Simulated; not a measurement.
# Bi2BaB2, BLYP: a self-consistent calculation at fixed positions

Program: an electronic-structure code (development build), plane waves with its own PAW datasets. The cell is a known structure type with other elements put in, then strained and with its atoms displaced. It was generated, and needn't be a real material.

## Input

Lengths are in Å, energies in eV and positions fractional. Keys for the starting density, mixing and convergence are left out.

```yaml
crystal:
  lattice:
    - [-0.002397, 4.584369, -0.002896]
    - [4.586617, -0.002397, 0.003742]
    - [2.286734, 2.295146, -6.577488]
  atoms:
    - { symbol: Bi, position: [0.777376, 0.266883, 0.488654] }
    - { symbol: Bi, position: [0.230417, 0.749747, 0.50248] }
    - { symbol: Ba, position: [0.015552, 0.998228, 0.984274] }
    - { symbol: B, position: [0.323483, 0.340921, 0.352548] }
    - { symbol: B, position: [0.67238, 0.644956, 0.672171] }
kpoints:
  mp_grid: { grid: [4, 4, 3], shift: [0.0, 0.5, 0.5] }
magnetization:
  spin_polarized: false
scf:
  occupations: { method: fermi_dirac }
  lower_state_search: "off"
hamiltonian:
  pseudopotentials: { kind: paw }
  xc: blyp
basis:
  ecutwfc: 420
```

## Result

- Free energy: -31126.7726 eV per cell, -6225.3545 eV per atom (its zero depends on the PAW datasets)
- Energy extrapolated to zero smearing: -31126.7327 eV per cell
- Valence electrons: 46
- k-points at the start of the run: 24
- Spin: not polarised

Electrons near each atom are the smooth valence density's integral over a sphere (radii in Å: Bi 1.40, Ba 1.40, B 1.15). The spheres may overlap, only waves up to 11 Å⁻¹ are summed, and the values aren't ionic charges.

| Atom | Electrons |
|---|---|
| Bi 1 | 13.01 |
| Bi 2 | 13.00 |
| Ba 3 | 7.30 |
| B 4 | 2.55 |
| B 5 | 2.45 |

Long-wave Fourier components of the smooth valence density, as its integral over the cell times exp(-iG·r), in electrons:

| h k l | d, Å | Re | Im |
|---|---|---|---|
| 0 0 1 | 6.578 | -20.9 | 0.27 |
| 0 1 0 | 4.333 | 1.80 | 0.00 |
| 1 0 1 | 4.331 | 1.09 | 0.15 |
| 0 1 1 | 4.329 | 3.97 | 0.68 |
| 1 0 0 | 4.327 | 6.60 | -0.66 |
| 0 0 2 | 3.289 | 19.6 | 1.98 |
| 1 -1 0 | 3.244 | -10.0 | -1.00 |
| 1 1 1 | 3.241 | -9.82 | 0.81 |
| 0 1 -1 | 3.172 | 8.29 | -0.08 |
| 1 0 2 | 3.171 | 7.67 | -0.02 |
| 0 1 2 | 3.167 | 7.15 | 0.42 |
| 1 0 -1 | 3.167 | 3.46 | -0.28 |
| 1 -1 1 | 2.912 | 17.5 | 0.91 |
| 1 1 0 | 2.907 | 17.0 | -1.48 |

This state isn't known to be the ground state.
